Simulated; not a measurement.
# Rh3BrSiLa, a composed functional: a self-consistent calculation at fixed positions

Program: an electronic-structure code (development build), plane waves with its own PAW datasets. The cell is a crystal's, with a point defect. It was generated, and needn't be a real material.

## Input

Lengths are in Å, energies in eV and positions fractional. Keys for the starting density, mixing and convergence are left out.

```yaml
crystal:
  lattice:
    - [5.904718, -0.040532, -0.107933]
    - [-2.987461, 5.423846, 0.039601]
    - [-0.061829, -0.009502, 3.620588]
  atoms:
    - { symbol: Rh, position: [0.549073, 0.984093, 0.46097] }
    - { symbol: Rh, position: [0.480943, 0.44736, 0.461373] }
    - { symbol: Rh, position: [0.892511, 0.432727, 0.463603] }
    - { symbol: Br, position: [0.33394, 0.686849, 0.011438] }
    - { symbol: Si, position: [0.668545, 0.337151, 0.906509] }
    - { symbol: La, position: [0.938367, 0.923896, 0.969973] }
kpoints:
  mp_grid: { grid: [4, 4, 5], shift: [0.5, 0.5, 0.0] }
magnetization:
  spin_polarized: false
scf:
  occupations: { method: fermi_dirac }
  lower_state_search: "off"
hamiltonian:
  pseudopotentials: { kind: paw }
  xc: { exchange: slater, correlation: lyp }
basis:
  ecutwfc: 420
```

## Result

- Free energy: -27932.2959 eV per cell, -4655.3826 eV per atom (its zero depends on the PAW datasets)
- Energy extrapolated to zero smearing: -27932.2252 eV per cell
- Valence electrons: 73
- k-points at the start of the run: 40
- Spin: not polarised

Electrons near each atom are the smooth valence density's integral over a sphere (radii in Å: Rh 1.40, Br 1.40, Si 1.40, La 1.40). The spheres may overlap, only waves up to 11 Å⁻¹ are summed, and the values aren't ionic charges.

| Atom | Electrons |
|---|---|
| Rh 1 | 16.47 |
| Rh 2 | 16.41 |
| Rh 3 | 16.76 |
| Br 4 | 6.36 |
| Si 5 | 4.64 |
| La 6 | 8.16 |

Long-wave Fourier components of the smooth valence density, as its integral over the cell times exp(-iG·r), in electrons:

| h k l | d, Å | Re | Im |
|---|---|---|---|
| 0 1 0 | 5.403 | -9.22 | -3.29 |
| 1 -1 0 | 5.209 | -10.0 | 0.18 |
| 1 0 0 | 5.150 | -13.7 | 12.5 |
| 0 0 1 | 3.619 | -25.6 | -7.01 |
| 1 -2 0 | 3.093 | -0.75 | 7.85 |
| 1 1 0 | 3.056 | 0.78 | -0.07 |
| 0 1 -1 | 3.015 | 12.1 | 7.91 |
| 1 -1 -1 | 3.013 | 10.6 | -0.95 |
| 1 0 -1 | 3.009 | 12.9 | -12.3 |
| 0 1 1 | 2.999 | 9.65 | 12.7 |
| 2 -1 0 | 2.951 | -1.59 | -12.9 |
| 1 -1 1 | 2.933 | 11.6 | 4.50 |
| 1 0 1 | 2.915 | 14.6 | -4.95 |
| 0 2 0 | 2.702 | 23.6 | 17.0 |

This state isn't known to be the ground state.
